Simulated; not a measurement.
# Cd3ZnCe4, PBE: a self-consistent calculation at fixed positions

Program: an electronic-structure code (development build), plane waves with its own PAW datasets. The cell is a crystal's, with a point defect. It was generated, and needn't be a real material.

## Input

Lengths are in Å, energies in eV and positions fractional. Keys for the starting density, mixing and convergence are left out.

```yaml
crystal:
  lattice:
    - [3.704003, 3.676493, -3.69857]
    - [-3.732848, 3.709529, 3.702761]
    - [3.746697, -0.012328, 3.728937]
  atoms:
    - { symbol: Cd, position: [0.002579, 0.97956, 0.015667] }
    - { symbol: Zn, position: [0.511118, 0.503163, 0.006842] }
    - { symbol: Cd, position: [0.760084, 0.280457, 0.490474] }
    - { symbol: Cd, position: [0.261228, 0.769795, 0.458883] }
    - { symbol: Ce, position: [0.279678, 0.273, 0.570047] }
    - { symbol: Ce, position: [0.751302, 0.765378, 0.467157] }
    - { symbol: Ce, position: [0.503166, 0.998671, 0.027858] }
    - { symbol: Ce, position: [0.981874, 0.476435, 0.943301] }
kpoints:
  mp_grid: { grid: [3, 3, 4], shift: [0.5, 0.5, 0.5] }
magnetization:
  spin_polarized: false
scf:
  occupations: { method: fermi_dirac, width: 0.0595 }
  lower_state_search: "off"
hamiltonian:
  pseudopotentials: { kind: paw }
  xc: pbe
basis:
  ecutwfc: 420
```

## Result

- Free energy: -54384.7654 eV per cell, -6798.0957 eV per atom (its zero depends on the PAW datasets)
- Energy extrapolated to zero smearing: -54384.5782 eV per cell
- Valence electrons: 120
- k-points at the start of the run: 18
- Spin: not polarised

Electrons near each atom are the smooth valence density's integral over a sphere (radii in Å: Cd 1.40, Zn 1.40, Ce 1.40). The spheres may overlap, only waves up to 11 Å⁻¹ are summed, and the values aren't ionic charges.

| Atom | Electrons |
|---|---|
| Cd 1 | 18.91 |
| Zn 2 | 11.25 |
| Cd 3 | 18.96 |
| Cd 4 | 18.90 |
| Ce 5 | 9.39 |
| Ce 6 | 9.39 |
| Ce 7 | 9.40 |
| Ce 8 | 9.40 |

Long-wave Fourier components of the smooth valence density, as its integral over the cell times exp(-iG·r), in electrons:

| h k l | d, Å | Re | Im |
|---|---|---|---|
| 0 1 0 | 6.058 | 5.40 | 1.47 |
| 1 0 0 | 6.022 | 5.26 | 1.87 |
| 0 0 1 | 5.286 | -5.96 | -4.25 |
| 1 -1 0 | 5.246 | -6.86 | -5.25 |
| 0 1 -1 | 3.996 | -0.30 | 6.67 |
| 1 0 -1 | 3.975 | 5.92 | -1.92 |
| 1 0 1 | 3.970 | 7.72 | 2.22 |
| 0 1 1 | 3.970 | 15.5 | -4.42 |
| 1 -1 1 | 3.732 | 30.5 | 3.37 |
| 1 -1 -1 | 3.715 | 31.2 | -3.07 |
| 1 1 0 | 3.693 | 30.2 | -4.83 |
| 1 -2 0 | 3.169 | 6.98 | -3.66 |
| 2 -1 0 | 3.153 | 4.76 | -1.66 |
| 1 1 -1 | 3.034 | -3.50 | 11.3 |

This state isn't known to be the ground state.
